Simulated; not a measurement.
# O2TeSe2Co2La2, PBE: a self-consistent calculation at fixed positions

Program: an electronic-structure code (development build), plane waves with its own PAW datasets. The cell is a crystal's, with a point defect. It was generated, and needn't be a real material.

## Input

Lengths are in Å, energies in eV and positions fractional. Keys for the starting density, mixing and convergence are left out.

```yaml
crystal:
  lattice:
    - [-0.009811, 4.261772, -0.025189]
    - [4.264024, -0.009811, -0.00838]
    - [2.14607, 2.182982, -9.796402]
  atoms:
    - { symbol: O, position: [0.261906, 0.76315, 0.502047] }
    - { symbol: O, position: [0.744403, 0.264628, 0.48616] }
    - { symbol: Te, position: [0.498313, 0.511488, 0.999509] }
    - { symbol: Se, position: [0.109186, 0.079291, 0.803799] }
    - { symbol: Se, position: [0.911715, 0.877072, 0.174055] }
    - { symbol: Co, position: [0.977655, 0.506515, 0.014639] }
    - { symbol: Co, position: [0.498099, 0.021217, 0.001047] }
    - { symbol: La, position: [0.672513, 0.662995, 0.637216] }
    - { symbol: La, position: [0.316056, 0.306211, 0.378009] }
kpoints:
  mp_grid: { grid: [4, 4, 2], shift: [0.5, 0.5, 0.0] }
magnetization:
  spin_polarized: false
scf:
  occupations: { method: fermi_dirac }
  lower_state_search: "off"
hamiltonian:
  pseudopotentials: { kind: paw }
  xc: pbe
basis:
  ecutwfc: 420
```

## Result

- Free energy: -41810.2489 eV per cell, -4645.5832 eV per atom (its zero depends on the PAW datasets)
- Energy extrapolated to zero smearing: -41810.1325 eV per cell
- Valence electrons: 116
- k-points at the start of the run: 16
- Spin: not polarised

Electrons near each atom are the smooth valence density's integral over a sphere (radii in Å: O 0.95, Te 1.40, Se 1.40, Co 1.39, La 1.40). The spheres may overlap, only waves up to 11 Å⁻¹ are summed, and the values aren't ionic charges.

| Atom | Electrons |
|---|---|
| O 1 | 5.64 |
| O 2 | 5.64 |
| Te 3 | 15.25 |
| Se 4 | 14.91 |
| Se 5 | 14.96 |
| Co 6 | 17.35 |
| Co 7 | 17.29 |
| La 8 | 8.10 |
| La 9 | 8.22 |

Long-wave Fourier components of the smooth valence density, as its integral over the cell times exp(-iG·r), in electrons:

| h k l | d, Å | Re | Im |
|---|---|---|---|
| 0 0 1 | 9.779 | 34.9 | -0.49 |
| 0 0 2 | 4.889 | 34.2 | -4.54 |
| 1 0 1 | 4.174 | 7.07 | 0.69 |
| 0 1 1 | 4.170 | 5.19 | 5.14 |
| 0 1 0 | 4.163 | 3.32 | 1.80 |
| 1 0 0 | 4.154 | 3.08 | 0.11 |
| 1 0 2 | 3.586 | -6.06 | -1.60 |
| 0 1 2 | 3.575 | -2.84 | 0.96 |
| 0 1 -1 | 3.562 | -5.97 | -0.70 |
| 1 0 -1 | 3.548 | -6.36 | 4.29 |
| 0 0 3 | 3.260 | 12.2 | -10.4 |
| 1 -1 0 | 3.021 | 4.70 | -8.93 |
| 1 1 1 | 3.007 | 4.52 | 5.36 |
| 1 0 3 | 2.899 | -34.7 | -3.79 |

This state isn't known to be the ground state.
